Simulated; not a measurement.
# WSe2Li, PBE: a self-consistent calculation at fixed positions

Program: an electronic-structure code (development build), plane waves with its own PAW datasets. The cell is a known structure type with other elements put in, at an estimated volume. It was generated, and needn't be a real material.

## Input

Lengths are in Å, energies in eV and positions fractional. Keys for the starting density, mixing and convergence are left out.

```yaml
crystal:
  lattice:
    - [3.601904, 0.0, 0.0]
    - [-1.800952, 3.119342, 0.0]
    - [0.0, 0.0, 6.023325]
  atoms:
    - { symbol: W, position: [0.0, 0.0, 0.0] }
    - { symbol: Se, position: [0.3333, 0.6667, 0.25] }
    - { symbol: Se, position: [0.6667, 0.3333, 0.75] }
    - { symbol: Li, position: [0.0, 0.0, 0.5] }
kpoints:
  mp_grid: { grid: [6, 6, 3], shift: [0.0, 0.0, 0.5] }
magnetization:
  spin_polarized: false
scf:
  occupations: { method: fermi_dirac, width: 0.0363 }
  lower_state_search: "off"
hamiltonian:
  pseudopotentials: { kind: paw }
  xc: pbe
basis:
  ecutwfc: 420
```

## Result

- Free energy: -21529.1168 eV per cell, -5382.2792 eV per atom (its zero depends on the PAW datasets)
- Energy extrapolated to zero smearing: -21529.1113 eV per cell
- Valence electrons: 49
- k-points at the start of the run: 34
- Spin: not polarised

Electrons near each atom are the smooth valence density's integral over a sphere (radii in Å: W 1.40, Se 1.40, Li 1.40). The spheres may overlap, only waves up to 11 Å⁻¹ are summed, and the values aren't ionic charges.

| Atom | Electrons |
|---|---|
| W 1 | 12.47 |
| Se 2 | 15.33 |
| Se 3 | 15.33 |
| Li 4 | 3.07 |

Long-wave Fourier components of the smooth valence density, as its integral over the cell times exp(-iG·r), in electrons:

| h k l | d, Å | Re | Im |
|---|---|---|---|
| 0 0 1 | 6.023 | 9.15 | 0.00 |
| 0 1 0 | 3.119 | -1.59 | 0.00 |
| 1 0 0 | 3.119 | -1.59 | 0.00 |
| 1 -1 0 | 3.119 | -1.60 | 0.00 |
| 0 0 2 | 3.012 | -12.8 | 0.00 |
| 0 1 1 | 2.770 | 22.7 | 0.00 |
| 0 1 -1 | 2.770 | -13.0 | 0.00 |
| 1 0 1 | 2.770 | -13.0 | 0.00 |
| 1 0 -1 | 2.770 | 22.7 | 0.00 |
| 1 -1 1 | 2.770 | 22.7 | 0.00 |
| 1 -1 -1 | 2.770 | -13.0 | 0.00 |
| 0 1 2 | 2.167 | 14.4 | 0.00 |
| 0 1 -2 | 2.167 | 14.5 | 0.00 |
| 1 0 2 | 2.167 | 14.5 | 0.00 |

This state isn't known to be the ground state.
